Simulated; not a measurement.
# Au4Yb4Sb4, PBE: a self-consistent calculation at fixed positions

Program: an electronic-structure code (development build), plane waves with its own PAW datasets. The cell is strained, with displaced atoms. It was generated, and needn't be a real material.

## Input

Lengths are in Å, energies in eV and positions fractional. Keys for the starting density, mixing and convergence are left out.

```yaml
crystal:
  lattice:
    - [6.918247, 4.000307, 0.005217]
    - [-2.305864, 3.999928, 0.001905]
    - [4.614815, 0.00545, 7.698464]
  atoms:
    - { symbol: Au, position: [0.144259, 0.518199, 0.038778] }
    - { symbol: Au, position: [0.640206, 0.028408, 0.045971] }
    - { symbol: Au, position: [0.064551, 0.269537, 0.541097] }
    - { symbol: Au, position: [0.553963, 0.775699, 0.552073] }
    - { symbol: Yb, position: [0.372271, 0.632671, 0.249971] }
    - { symbol: Yb, position: [0.871873, 0.121713, 0.248337] }
    - { symbol: Yb, position: [0.12877, 0.87104, 0.748985] }
    - { symbol: Yb, position: [0.631932, 0.364337, 0.740958] }
    - { symbol: Sb, position: [0.427151, 0.23919, 0.482633] }
    - { symbol: Sb, position: [0.928847, 0.732273, 0.477902] }
    - { symbol: Sb, position: [0.339975, 0.984969, 0.976077] }
    - { symbol: Sb, position: [0.85062, 0.49759, 0.973688] }
kpoints:
  mp_grid: { grid: [3, 4, 3], shift: [0.0, 0.5, 0.0] }
magnetization:
  spin_polarized: false
scf:
  occupations: { method: fermi_dirac }
  lower_state_search: "off"
hamiltonian:
  pseudopotentials: { kind: paw }
  xc: pbe
basis:
  ecutwfc: 420
```

## Result

- Free energy: -133724.5162 eV per cell, -11143.7097 eV per atom (its zero depends on the PAW datasets)
- Energy extrapolated to zero smearing: -133724.3906 eV per cell
- Valence electrons: 232
- k-points at the start of the run: 18
- Spin: not polarised

Electrons near each atom are the smooth valence density's integral over a sphere (radii in Å: Au 1.40, Yb 1.40, Sb 1.40). The spheres may overlap, only waves up to 11 Å⁻¹ are summed, and the values aren't ionic charges.

| Atom | Electrons |
|---|---|
| Au 1 | 17.99 |
| Au 2 | 17.94 |
| Au 3 | 17.97 |
| Au 4 | 17.98 |
| Yb 5 | 22.04 |
| Yb 6 | 22.05 |
| Yb 7 | 22.07 |
| Yb 8 | 22.06 |
| Sb 9 | 13.28 |
| Sb 10 | 13.26 |
| Sb 11 | 13.26 |
| Sb 12 | 13.26 |

Long-wave Fourier components of the smooth valence density, as the integral over the cell of the density times exp(-iG·r), in electrons:

| h k l | d, Å | Re | Im |
|---|---|---|---|
| 0 0 1 | 7.697 | -1.03 | 1.77 |
| 1 0 1 | 7.096 | 1.73 | -0.67 |
| 1 0 0 | 7.089 | 0.33 | -1.64 |
| 0 1 0 | 4.423 | 1.49 | 0.22 |
| 0 1 -1 | 4.421 | 0.08 | 1.80 |
| 1 0 2 | 4.320 | 3.29 | 1.93 |
| 1 0 -1 | 4.315 | 1.07 | 0.03 |
| 1 1 0 | 4.000 | 24.6 | 0.49 |
| 2 0 1 | 3.996 | 25.5 | -0.40 |
| 1 -1 1 | 3.995 | 25.6 | -0.81 |
| 0 0 2 | 3.848 | 13.6 | -20.7 |
| 1 1 1 | 3.551 | 16.0 | 9.65 |
| 2 0 2 | 3.548 | -14.6 | -11.4 |
| 1 1 -1 | 3.547 | -18.7 | 10.8 |

This state isn't known to be the ground state.
